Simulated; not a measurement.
# Yb2Si2O7, PBE: a self-consistent calculation at fixed positions

Program: an electronic-structure code (development build), plane waves with its own PAW datasets. The cell matches entry 9011104 of the Crystallography Open Database, at 1.044 times its volume per atom.

## Input

Lengths are in Å, energies in eV and positions fractional. Keys for the starting density, mixing and convergence are left out.

```yaml
crystal:
  lattice:
    - [3.45051, 4.502099, 0.0]
    - [3.45051, -4.502099, 0.0]
    - [1.001815, 0.0, -4.665108]
  atoms:
    - { symbol: Yb, position: [0.30687, 0.69313, 0.0] }
    - { symbol: Yb, position: [0.69313, 0.30687, 0.0] }
    - { symbol: Si, position: [0.2189, 0.2189, 0.5875] }
    - { symbol: Si, position: [0.7811, 0.7811, 0.4125] }
    - { symbol: O, position: [0.0, 0.0, 0.5] }
    - { symbol: O, position: [0.3831, 0.3831, 0.2849] }
    - { symbol: O, position: [0.6169, 0.6169, 0.7151] }
    - { symbol: O, position: [0.3865, 0.0857, 0.7803] }
    - { symbol: O, position: [0.9143, 0.6135, 0.2197] }
    - { symbol: O, position: [0.6135, 0.9143, 0.2197] }
    - { symbol: O, position: [0.0857, 0.3865, 0.7803] }
kpoints:
  mp_grid: { grid: [4, 4, 4], shift: [0.0, 0.0, 0.5] }
magnetization:
  spin_polarized: false
scf:
  occupations: { method: fermi_dirac }
  lower_state_search: "off"
hamiltonian:
  pseudopotentials: { kind: paw }
  xc: pbe
basis:
  ecutwfc: 420
```

## Result

- Free energy: -32848.4370 eV per cell, -2986.2215 eV per atom (its zero depends on the PAW datasets)
- Energy extrapolated to zero smearing: -32848.1471 eV per cell
- Valence electrons: 98
- k-points at the start of the run: 20
- Spin: not polarised

Electrons near each atom are the smooth valence density's integral over a sphere (radii in Å: Yb 1.40, Si 1.40, O 0.95). The spheres may overlap, only waves up to 11 Å⁻¹ are summed, and the values aren't ionic charges.

| Atom | Electrons |
|---|---|
| Yb 1 | 22.07 |
| Yb 2 | 22.07 |
| Si 3 | 6.85 |
| Si 4 | 6.85 |
| O 5 | 5.94 |
| O 6 | 5.85 |
| O 7 | 5.85 |
| O 8 | 5.82 |
| O 9 | 5.82 |
| O 10 | 5.82 |
| O 11 | 5.82 |

Long-wave Fourier components of the smooth valence density, as its integral over the cell times exp(-iG·r), in electrons:

| h k l | d, Å | Re | Im |
|---|---|---|---|
| 0 1 0 | 5.399 | -15.1 | 0.00 |
| 1 0 0 | 5.399 | -15.1 | 0.00 |
| 0 0 1 | 4.665 | 32.4 | 0.00 |
| 1 -1 0 | 4.502 | -16.1 | 0.00 |
| 0 1 1 | 3.866 | -10.0 | 0.00 |
| 1 0 1 | 3.866 | -10.0 | 0.00 |
| 1 1 0 | 3.374 | 19.0 | 0.00 |
| 0 1 -1 | 3.269 | -21.2 | 0.00 |
| 1 0 -1 | 3.269 | -21.2 | 0.00 |
| 1 -1 1 | 3.240 | -35.5 | 0.00 |
| 1 -1 -1 | 3.240 | -35.5 | 0.00 |
| 1 1 1 | 3.055 | 38.7 | 0.00 |
| 1 -2 0 | 2.742 | 23.9 | 0.00 |
| 2 -1 0 | 2.742 | 23.9 | 0.00 |

This state isn't known to be the ground state.
